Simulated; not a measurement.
# Si2Se4Hg, PBE: a self-consistent calculation at fixed positions

Program: an electronic-structure code (development build), plane waves with its own PAW datasets. The cell is a known structure type with other elements put in, then strained and with its atoms displaced. It was generated, and needn't be a real material.

## Input

Lengths are in Å, energies in eV and positions fractional. Keys for the starting density, mixing and convergence are left out.

```yaml
crystal:
  lattice:
    - [-0.342913, 5.573651, 0.084924]
    - [5.839778, -0.342913, -0.057561]
    - [2.80272, 2.535274, -5.222392]
  atoms:
    - { symbol: Si, position: [0.751681, 0.243061, 0.500473] }
    - { symbol: Se, position: [0.380857, 0.363272, 0.754263] }
    - { symbol: Se, position: [0.624945, 0.123228, 0.250209] }
    - { symbol: Se, position: [0.887171, 0.879881, 0.746395] }
    - { symbol: Se, position: [0.117334, 0.612521, 0.249783] }
    - { symbol: Si, position: [0.499715, 0.507247, 0.001243] }
    - { symbol: Hg, position: [0.990984, 0.998355, 0.005267] }
kpoints:
  mp_grid: { grid: [4, 4, 4], shift: [0.0, 0.5, 0.0] }
magnetization:
  spin_polarized: false
scf:
  occupations: { method: gaussian, width: 0.0328 }
  lower_state_search: "off"
hamiltonian:
  pseudopotentials: { kind: paw }
  xc: pbe
basis:
  ecutwfc: 420
```

## Result

- Free energy: -36959.4630 eV per cell, -5279.9233 eV per atom (its zero depends on the PAW datasets)
- Energy extrapolated to zero smearing: -36959.4613 eV per cell
- Valence electrons: 92
- k-points at the start of the run: 32
- Spin: not polarised

Electrons near each atom are the smooth valence density's integral over a sphere (radii in Å: Si 1.40, Se 1.40, Hg 1.40). The spheres may overlap, only waves up to 11 Å⁻¹ are summed, and the values aren't ionic charges.

| Atom | Electrons |
|---|---|
| Si 1 | 3.44 |
| Se 2 | 15.27 |
| Se 3 | 15.18 |
| Se 4 | 15.34 |
| Se 5 | 15.20 |
| Si 6 | 3.35 |
| Hg 7 | 19.07 |

Long-wave Fourier components of the smooth valence density, as its integral over the cell times exp(-iG·r), in electrons:

| h k l | d, Å | Re | Im |
|---|---|---|---|
| 0 0 1 | 5.234 | 16.8 | -0.67 |
| 0 1 1 | 5.116 | 13.9 | 3.34 |
| 0 1 0 | 5.041 | 14.6 | -3.78 |
| 1 0 0 | 4.957 | 14.9 | 3.33 |
| 1 0 1 | 4.841 | 14.4 | -2.48 |
| 1 -1 0 | 4.272 | 15.4 | -0.56 |
| 1 1 1 | 3.790 | 14.5 | 3.00 |
| 1 -1 -1 | 3.368 | 14.0 | -45.4 |
| 1 -1 1 | 3.254 | 18.1 | 45.8 |
| 1 1 0 | 3.082 | 14.2 | 45.0 |
| 1 1 2 | 3.058 | 15.5 | -44.0 |
| 0 1 2 | 3.014 | 12.0 | -0.83 |
| 1 0 -1 | 2.992 | 10.3 | -0.08 |
| 0 1 -1 | 2.968 | 10.7 | -0.34 |

This state isn't known to be the ground state.
